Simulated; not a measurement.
# SrSnHGa, PBE: a self-consistent calculation at fixed positions

Program: an electronic-structure code (development build), plane waves with its own PAW datasets. The cell matches entry 4124022 of the Crystallography Open Database, at 1.036 times its volume per atom.

## Input

Lengths are in Å, energies in eV and positions fractional. Keys for the starting density, mixing and convergence are left out.

```yaml
crystal:
  lattice:
    - [4.536529, 0.0, 0.0]
    - [-2.268265, 3.928754, 0.0]
    - [0.0, 0.0, 5.253303]
  atoms:
    - { symbol: Sr, position: [0.0, 0.0, 0.0] }
    - { symbol: Sn, position: [0.3333, 0.6667, 0.4521] }
    - { symbol: H, position: [0.6667, 0.3333, 0.9366] }
    - { symbol: Ga, position: [0.6667, 0.3333, 0.6006] }
kpoints:
  mp_grid: { grid: [5, 5, 4], shift: [0.0, 0.0, 0.5] }
magnetization:
  spin_polarized: false
scf:
  occupations: { method: fermi_dirac }
  lower_state_search: "off"
hamiltonian:
  pseudopotentials: { kind: paw }
  xc: pbe
basis:
  ecutwfc: 420
```

## Result

- Free energy: -13369.0829 eV per cell, -3342.2707 eV per atom (its zero depends on the PAW datasets)
- Energy extrapolated to zero smearing: -13369.0800 eV per cell
- Valence electrons: 38
- k-points at the start of the run: 30
- Spin: not polarised

Electrons near each atom are the smooth valence density's integral over a sphere (radii in Å: Sr 1.40, Sn 1.40, H 0.66, Ga 1.40). The spheres may overlap, only waves up to 11 Å⁻¹ are summed, and the values aren't ionic charges.

| Atom | Electrons |
|---|---|
| Sr 1 | 7.98 |
| Sn 2 | 12.32 |
| H 3 | 0.65 |
| Ga 4 | 12.05 |

Long-wave Fourier components of the smooth valence density, as its integral over the cell times exp(-iG·r), in electrons:

| h k l | d, Å | Re | Im |
|---|---|---|---|
| 0 0 1 | 5.253 | -11.9 | 3.63 |
| 0 1 0 | 3.929 | -4.62 | -0.98 |
| 1 0 0 | 3.929 | -4.62 | 0.98 |
| 1 -1 0 | 3.929 | -4.63 | -0.98 |
| 0 1 1 | 3.146 | 19.5 | -2.70 |
| 0 1 -1 | 3.146 | 5.09 | 0.50 |
| 1 0 1 | 3.146 | 5.09 | -0.50 |
| 1 0 -1 | 3.146 | 19.5 | 2.70 |
| 1 -1 1 | 3.146 | 19.5 | -2.70 |
| 1 -1 -1 | 3.146 | 5.10 | 0.51 |
| 0 0 2 | 2.627 | 12.8 | -3.53 |
| 1 1 0 | 2.268 | 17.2 | 0.00 |
| 1 -2 0 | 2.268 | 17.2 | 0.00 |
| 2 -1 0 | 2.268 | 17.2 | 0.00 |

This state isn't known to be the ground state.
